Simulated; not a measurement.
# NdSe, r2SCAN +U with spin-orbit coupling: a self-consistent calculation at fixed positions

Program: an electronic-structure code (development build), plane waves with its own PAW datasets. The cell is a known structure type with other elements put in, at an estimated volume. It was generated, and needn't be a real material.

## Input

Lengths are in Å, energies in eV and positions fractional. Keys for the starting density, mixing and convergence are left out.

```yaml
crystal:
  lattice:
    - [0.0, 3.11156649, 3.11156649]
    - [3.11156649, 0.0, 3.11156649]
    - [3.11156649, 3.11156649, 0.0]
  atoms:
    - { symbol: Nd, position: [0.0, 0.0, 0.0] }
    - { symbol: Se, position: [0.5, 0.5, 0.5] }
kpoints:
  mp_grid: { grid: [5, 5, 5], shift: [0.0, 0.0, 0.0] }
magnetization:
  noncollinear: true
  spin_orbit: true
scf:
  occupations: { method: fermi_dirac, width: 0.0147 }
hamiltonian:
  pseudopotentials: { kind: paw_fr }
  xc: r2scan
  hubbard:
    projectors: all-electron-ortho-atomic
    sites: [{ species: Nd, l: f, u_eff: 7.06 }]
basis:
  ecutwfc: 500
```

## Result

- Free energy: -12804.1573 eV per cell, -6402.0786 eV per atom (its zero depends on the PAW datasets)
- Energy extrapolated to zero smearing: -12804.1572 eV per cell
- Valence electrons: 30
- k-points at the start of the run: 63 (the crystal's symmetry wasn't imposed)
- Spin: spinor wavefunctions, with every site's spin moment under 0.01 μB

Electrons near each atom are the smooth valence density's integral over a sphere (radii in Å: Nd 1.40, Se 1.40). The spheres may overlap, only waves up to 11 Å⁻¹ are summed, and the values aren't ionic charges.

| Atom | Electrons |
|---|---|
| Nd 1 | 11.61 |
| Se 2 | 15.15 |

Eigenvalues of the Hubbard occupation matrices (spin and orbital together):

- Nd 1 4f: 0.00 0.00 0.00 0.00 0.00 0.00 0.00 0.00 0.00 0.00 0.95 0.95 0.97 0.97

Long-wave Fourier components of the smooth valence density, as its integral over the cell times exp(-iG·r), in electrons:

| h k l | d, Å | Re | Im |
|---|---|---|---|
| 0 1 0 | 3.593 | -4.09 | 0.00 |
| 1 0 0 | 3.593 | -4.07 | 0.00 |
| 0 0 1 | 3.593 | -4.09 | 0.00 |
| 1 1 1 | 3.593 | -4.07 | 0.00 |
| 0 1 1 | 3.112 | 18.3 | 0.00 |
| 1 0 1 | 3.112 | 18.2 | 0.00 |
| 1 1 0 | 3.112 | 18.2 | 0.00 |
| 0 1 -1 | 2.200 | 12.7 | 0.00 |
| 1 0 -1 | 2.200 | 12.6 | 0.00 |
| 1 1 2 | 2.200 | 12.6 | 0.00 |
| 1 2 1 | 2.200 | 12.6 | 0.00 |
| 1 -1 0 | 2.200 | 12.6 | 0.00 |
| 2 1 1 | 2.200 | 12.7 | 0.00 |
| 0 1 2 | 1.876 | -4.31 | 0.00 |

A later search on this cell and these settings reached a state 2027 meV per atom lower, so the state above isn't the ground state. An open f shell has many self-consistent states, and a run often ends in a higher one.
